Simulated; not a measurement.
# Ir4As12, r2SCAN: a self-consistent calculation at fixed positions

Program: an electronic-structure code (development build), plane waves with its own PAW datasets. The cell matches entry 9016517 of the Crystallography Open Database, at 1.034 times its volume per atom.

## Input

Lengths are in Å, energies in eV and positions fractional. Keys for the starting density, mixing and convergence are left out.

```yaml
crystal:
  lattice:
    - [-4.28116334, 4.28116334, 4.28116334]
    - [4.28116334, -4.28116334, 4.28116334]
    - [4.28116334, 4.28116334, -4.28116334]
  atoms:
    - { symbol: Ir, position: [0.5, 0.5, 0.5] }
    - { symbol: Ir, position: [0.0, 0.0, 0.5] }
    - { symbol: Ir, position: [0.5, 0.0, 0.0] }
    - { symbol: Ir, position: [0.0, 0.5, 0.0] }
    - { symbol: As, position: [0.4931, 0.1454, 0.3477] }
    - { symbol: As, position: [0.7977, 0.1454, 0.6523] }
    - { symbol: As, position: [0.5069, 0.8546, 0.6523] }
    - { symbol: As, position: [0.2023, 0.8546, 0.3477] }
    - { symbol: As, position: [0.3477, 0.4931, 0.1454] }
    - { symbol: As, position: [0.6523, 0.7977, 0.1454] }
    - { symbol: As, position: [0.6523, 0.5069, 0.8546] }
    - { symbol: As, position: [0.3477, 0.2023, 0.8546] }
    - { symbol: As, position: [0.1454, 0.3477, 0.4931] }
    - { symbol: As, position: [0.1454, 0.6523, 0.7977] }
    - { symbol: As, position: [0.8546, 0.6523, 0.5069] }
    - { symbol: As, position: [0.8546, 0.3477, 0.2023] }
kpoints:
  mp_grid: { grid: [3, 3, 3], shift: [0.0, 0.0, 0.0] }
magnetization:
  spin_polarized: false
scf:
  occupations: { method: fermi_dirac }
  lower_state_search: "off"
hamiltonian:
  pseudopotentials: { kind: paw }
  xc: r2scan
basis:
  ecutwfc: 500
```

## Result

- Free energy: -106177.7204 eV per cell, -6636.1075 eV per atom (its zero depends on the PAW datasets)
- Energy extrapolated to zero smearing: -106177.7117 eV per cell
- Valence electrons: 248
- k-points at the start of the run: 4
- Spin: not polarised

Electrons near each atom are the smooth valence density's integral over a sphere (radii in Å: Ir 1.40, As 1.40). The spheres may overlap, only waves up to 11 Å⁻¹ are summed, and the values aren't ionic charges.

| Atom | Electrons |
|---|---|
| Ir 1 | 16.26 |
| Ir 2 | 16.26 |
| Ir 3 | 16.26 |
| Ir 4 | 16.26 |
| As 5 | 14.24 |
| As 6 | 14.24 |
| As 7 | 14.24 |
| As 8 | 14.24 |
| As 9 | 14.24 |
| As 10 | 14.24 |
| As 11 | 14.24 |
| As 12 | 14.24 |
| As 13 | 14.24 |
| As 14 | 14.24 |
| As 15 | 14.24 |
| As 16 | 14.24 |

Long-wave Fourier components of the smooth valence density, as its integral over the cell times exp(-iG·r), in electrons:

| h k l | d, Å | Re | Im |
|---|---|---|---|
| 0 0 1 | 6.054 | -16.9 | 0.00 |
| 0 1 0 | 6.054 | -16.9 | 0.00 |
| 0 1 -1 | 6.054 | -16.9 | 0.00 |
| 1 0 0 | 6.054 | -16.9 | 0.00 |
| 1 0 -1 | 6.054 | -16.9 | 0.00 |
| 1 -1 0 | 6.054 | -16.9 | 0.00 |
| 1 1 -1 | 4.281 | -32.1 | 0.00 |
| 1 -1 1 | 4.281 | -32.1 | 0.00 |
| 1 -1 -1 | 4.281 | -32.1 | 0.00 |
| 0 2 -1 | 3.496 | -18.1 | 0.00 |
| 1 1 0 | 3.496 | -18.1 | 0.00 |
| 1 1 -2 | 3.496 | -18.1 | 0.00 |
| 2 0 -1 | 3.496 | -18.1 | 0.00 |
| 0 1 1 | 3.496 | -18.1 | 0.00 |

This state isn't known to be the ground state.
